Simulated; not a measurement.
# Y2Os4, PBE: a self-consistent calculation at fixed positions

Program: an electronic-structure code (development build), plane waves with its own PAW datasets. The cell is a known structure type with other elements put in, then strained and with its atoms displaced. It was generated, and needn't be a real material.

## Input

Lengths are in Å, energies in eV and positions fractional. Keys for the starting density, mixing and convergence are left out.

```yaml
crystal:
  lattice:
    - [0.005973, 4.004719, 4.004719]
    - [3.995037, 0.010882, 3.99981]
    - [3.971351, 3.976124, 0.034568]
  atoms:
    - { symbol: "Y", position: [0.109437, 0.205281, 0.057106] }
    - { symbol: "Y", position: [0.780246, 0.91037, 0.912314] }
    - { symbol: Os, position: [0.444667, 0.490185, 0.577939] }
    - { symbol: Os, position: [0.96652, 0.550225, 0.497254] }
    - { symbol: Os, position: [0.542227, 0.44462, 0.979157] }
    - { symbol: Os, position: [0.434556, 0.04682, 0.521047] }
kpoints:
  mp_grid: { grid: [4, 4, 4], shift: [0.5, 0.5, 0.0] }
magnetization:
  spin_polarized: false
scf:
  occupations: { method: fermi_dirac }
  lower_state_search: "off"
hamiltonian:
  pseudopotentials: { kind: paw }
  xc: pbe
basis:
  ecutwfc: 420
```

## Result

- Free energy: -53233.9883 eV per cell, -8872.3314 eV per atom (its zero depends on the PAW datasets)
- Energy extrapolated to zero smearing: -53233.8699 eV per cell
- Valence electrons: 86
- k-points at the start of the run: 32
- Spin: not polarised

Electrons near each atom are the smooth valence density's integral over a sphere (radii in Å: Y 1.40, Os 1.40). The spheres may overlap, only waves up to 11 Å⁻¹ are summed, and the values aren't ionic charges.

| Atom | Electrons |
|---|---|
| Y 1 | 9.05 |
| Y 2 | 8.94 |
| Os 3 | 14.86 |
| Os 4 | 14.65 |
| Os 5 | 14.89 |
| Os 6 | 14.65 |

Long-wave Fourier components of the smooth valence density, as its integral over the cell times exp(-iG·r), in electrons:

| h k l | d, Å | Re | Im |
|---|---|---|---|
| 1 1 1 | 4.619 | 13.1 | 1.43 |
| 1 0 0 | 4.610 | -15.5 | -0.67 |
| 0 1 0 | 4.603 | -15.4 | -8.12 |
| 0 0 1 | 4.566 | -9.61 | 10.2 |
| 1 0 1 | 3.985 | 0.89 | 0.95 |
| 1 1 0 | 3.985 | -6.11 | 5.53 |
| 0 1 1 | 3.980 | 3.31 | -9.43 |
| 2 1 1 | 2.832 | -8.09 | -3.36 |
| 1 2 1 | 2.827 | -7.47 | -1.30 |
| 1 -1 0 | 2.822 | 8.50 | -5.95 |
| 1 1 2 | 2.810 | -10.7 | -1.49 |
| 1 0 -1 | 2.805 | 4.50 | 14.3 |
| 0 1 -1 | 2.804 | 6.15 | -2.54 |
| 2 2 1 | 2.413 | -16.2 | 0.24 |

This state isn't known to be the ground state.
